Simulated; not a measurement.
# AgZn2Au, a composed functional: a self-consistent calculation at fixed positions

Program: an electronic-structure code (development build), plane waves with its own PAW datasets. The cell is a known structure type with other elements put in, at an estimated volume. It was generated, and needn't be a real material.

## Input

Lengths are in Å, energies in eV and positions fractional. Keys for the starting density, mixing and convergence are left out.

```yaml
crystal:
  lattice:
    - [0.0, 3.058562, 3.058562]
    - [3.058562, 0.0, 3.058562]
    - [3.058562, 3.058562, 0.0]
  atoms:
    - { symbol: Ag, position: [0.0, 0.0, 0.0] }
    - { symbol: Zn, position: [0.25, 0.25, 0.25] }
    - { symbol: Zn, position: [0.75, 0.75, 0.75] }
    - { symbol: Au, position: [0.5, 0.5, 0.5] }
kpoints:
  mp_grid: { grid: [5, 5, 5], shift: [0.0, 0.0, 0.0] }
magnetization:
  spin_polarized: false
scf:
  occupations: { method: methfessel_paxton, width: 0.0103 }
  lower_state_search: "off"
hamiltonian:
  pseudopotentials: { kind: paw }
  xc:
    exchange: { pbe: { weight: 1.0, kappa: 0.836, mu: 0.2048 } }
    correlation: lda
basis:
  ecutwfc: 420
```

## Result

- Free energy: -27544.0207 eV per cell, -6886.0052 eV per atom (its zero depends on the PAW datasets)
- Energy extrapolated to zero smearing: -27544.0206 eV per cell
- Valence electrons: 62
- k-points at the start of the run: 10
- Spin: not polarised

Electrons near each atom are the smooth valence density's integral over a sphere (radii in Å: Ag 1.40, Zn 1.40, Au 1.40). The spheres may overlap, only waves up to 11 Å⁻¹ are summed, and the values aren't ionic charges.

| Atom | Electrons |
|---|---|
| Ag 1 | 18.41 |
| Zn 2 | 11.49 |
| Zn 3 | 11.49 |
| Au 4 | 18.18 |

Long-wave Fourier components of the smooth valence density, as its integral over the cell times exp(-iG·r), in electrons:

| h k l | d, Å | Re | Im |
|---|---|---|---|
| 0 0 1 | 3.532 | 0.72 | 0.00 |
| 0 1 0 | 3.532 | 0.72 | 0.00 |
| 1 0 0 | 3.532 | 0.72 | 0.00 |
| 1 1 1 | 3.532 | 0.72 | 0.00 |
| 0 1 1 | 3.059 | 7.69 | 0.00 |
| 1 0 1 | 3.059 | 7.69 | 0.00 |
| 1 1 0 | 3.059 | 7.69 | 0.00 |
| 0 1 -1 | 2.163 | 30.8 | 0.00 |
| 1 0 -1 | 2.163 | 30.8 | 0.00 |
| 1 1 2 | 2.163 | 30.8 | 0.00 |
| 1 -1 0 | 2.163 | 30.8 | 0.00 |
| 1 2 1 | 2.163 | 30.8 | 0.00 |
| 2 1 1 | 2.163 | 30.8 | 0.00 |
| 0 1 2 | 1.844 | 1.36 | 0.00 |

This state isn't known to be the ground state.
